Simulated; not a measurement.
# MgRh6As4, a composed functional: a self-consistent calculation at fixed positions

Program: an electronic-structure code (development build), plane waves with its own PAW datasets. The cell is strained, with displaced atoms. It was generated, and needn't be a real material.

## Input

Lengths are in Å, energies in eV and positions fractional. Keys for the starting density, mixing and convergence are left out.

```yaml
crystal:
  lattice:
    - [3.548106, 6.251722, 0.168399]
    - [-3.827644, 6.413113, 0.241526]
    - [-0.036327, 0.11757, 3.627481]
  atoms:
    - { symbol: Mg, position: [0.02016, 0.930311, 0.994979] }
    - { symbol: Rh, position: [0.53704, 0.926628, 0.943015] }
    - { symbol: Rh, position: [0.899525, 0.557827, 0.970947] }
    - { symbol: Rh, position: [0.560325, 0.520973, 0.945396] }
    - { symbol: Rh, position: [0.241027, 0.582784, 0.44997] }
    - { symbol: Rh, position: [0.618658, 0.220087, 0.535159] }
    - { symbol: Rh, position: [0.186054, 0.208085, 0.526909] }
    - { symbol: As, position: [0.288404, 0.324534, 0.010588] }
    - { symbol: As, position: [0.834102, 0.354165, 0.597795] }
    - { symbol: As, position: [0.371317, 0.851971, 0.439968] }
    - { symbol: As, position: [0.848205, 0.798256, 0.508806] }
kpoints:
  mp_grid: { grid: [3, 3, 5], shift: [0.0, 0.0, 0.5] }
magnetization:
  spin_polarized: false
scf:
  occupations: { method: gaussian, width: 0.1487 }
  lower_state_search: "off"
hamiltonian:
  pseudopotentials: { kind: paw }
  xc: { exchange: { slater: 0.13, rpbe: 0.87 }, correlation: pbe }
basis:
  ecutwfc: 420
```

## Result

- Free energy: -59626.4675 eV per cell, -5420.5880 eV per atom (its zero depends on the PAW datasets)
- Energy extrapolated to zero smearing: -59626.4325 eV per cell
- Valence electrons: 172
- k-points at the start of the run: 23
- Spin: not polarised

Electrons near each atom are the smooth valence density's integral over a sphere (radii in Å: Mg 1.40, Rh 1.40, As 1.40). The spheres may overlap, only waves up to 11 Å⁻¹ are summed, and the values aren't ionic charges.

| Atom | Electrons |
|---|---|
| Mg 1 | 8.94 |
| Rh 2 | 16.53 |
| Rh 3 | 16.70 |
| Rh 4 | 16.56 |
| Rh 5 | 16.43 |
| Rh 6 | 16.39 |
| Rh 7 | 16.89 |
| As 8 | 14.72 |
| As 9 | 15.13 |
| As 10 | 14.49 |
| As 11 | 14.51 |

Long-wave Fourier components of the smooth valence density, as its integral over the cell times exp(-iG·r), in electrons:

| h k l | d, Å | Re | Im |
|---|---|---|---|
| 0 1 0 | 6.489 | -16.3 | -3.11 |
| 1 1 0 | 6.318 | -15.7 | -1.29 |
| 1 0 0 | 6.250 | -10.1 | -2.00 |
| 1 2 0 | 3.727 | -11.4 | -2.07 |
| 1 -1 0 | 3.685 | -2.94 | -5.92 |
| 0 0 1 | 3.621 | -12.6 | 14.1 |
| 2 1 0 | 3.591 | -7.18 | 9.98 |
| 0 2 0 | 3.244 | -4.27 | 19.1 |
| 1 1 1 | 3.232 | -6.03 | -6.74 |
| 0 1 1 | 3.230 | 0.64 | 5.70 |
| 2 2 0 | 3.159 | 3.96 | 4.49 |
| 1 0 1 | 3.156 | -22.9 | 5.88 |
| 2 0 0 | 3.125 | -7.68 | 9.44 |
| 1 0 -1 | 3.111 | 8.92 | 6.90 |

This state isn't known to be the ground state.
